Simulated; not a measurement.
# Sn3S3, PBE: a self-consistent calculation at fixed positions

Program: an electronic-structure code (development build), plane waves with its own PAW datasets. The cell is a known structure type with other elements put in, at an estimated volume. It was generated, and needn't be a real material.

## Input

Lengths are in Å, energies in eV and positions fractional. Keys for the starting density, mixing and convergence are left out.

```yaml
crystal:
  lattice:
    - [2.852607, 4.940859, 0.0]
    - [-2.852607, 4.940859, 0.0]
    - [0.0, 0.0, 4.449224]
  atoms:
    - { symbol: Sn, position: [0.5, 0.5, 0.0] }
    - { symbol: Sn, position: [0.5, 0.0, 0.0] }
    - { symbol: Sn, position: [0.0, 0.5, 0.0] }
    - { symbol: S, position: [0.3333, 0.3334, 0.5] }
    - { symbol: S, position: [0.6666, 0.6667, 0.5] }
    - { symbol: S, position: [0.0, 0.0, 0.0] }
kpoints:
  mp_grid: { grid: [4, 4, 4], shift: [0.0, 0.0, 0.0] }
magnetization:
  spin_polarized: false
scf:
  occupations: { method: fermi_dirac }
  lower_state_search: "off"
hamiltonian:
  pseudopotentials: { kind: paw }
  xc: pbe
basis:
  ecutwfc: 420
```

## Result

- Free energy: -20777.1760 eV per cell, -3462.8627 eV per atom (its zero depends on the PAW datasets)
- Energy extrapolated to zero smearing: -20777.1414 eV per cell
- Valence electrons: 60
- k-points at the start of the run: 21
- Spin: not polarised

Electrons near each atom are the smooth valence density's integral over a sphere (radii in Å: Sn 1.40, S 1.32). The spheres may overlap, only waves up to 11 Å⁻¹ are summed, and the values aren't ionic charges.

| Atom | Electrons |
|---|---|
| Sn 1 | 12.33 |
| Sn 2 | 12.33 |
| Sn 3 | 12.33 |
| S 4 | 5.35 |
| S 5 | 5.35 |
| S 6 | 5.27 |

Long-wave Fourier components of the smooth valence density, as its integral over the cell times exp(-iG·r), in electrons:

| h k l | d, Å | Re | Im |
|---|---|---|---|
| 0 1 0 | 4.941 | -11.0 | 0.00 |
| 1 0 0 | 4.941 | -11.0 | 0.00 |
| 1 1 0 | 4.941 | -11.0 | 0.00 |
| 0 0 1 | 4.449 | 27.3 | 0.00 |
| 0 1 1 | 3.306 | -2.74 | 0.00 |
| 0 1 -1 | 3.306 | -2.74 | 0.00 |
| 1 0 1 | 3.306 | -2.74 | 0.00 |
| 1 0 -1 | 3.306 | -2.74 | 0.00 |
| 1 1 1 | 3.306 | -2.74 | 0.00 |
| 1 1 -1 | 3.306 | -2.74 | 0.00 |
| 1 -1 0 | 2.853 | -0.40 | 0.00 |
| 1 2 0 | 2.853 | -0.40 | 0.00 |
| 2 1 0 | 2.853 | -0.40 | 0.00 |
| 0 2 0 | 2.470 | 20.2 | 0.00 |

This state isn't known to be the ground state.
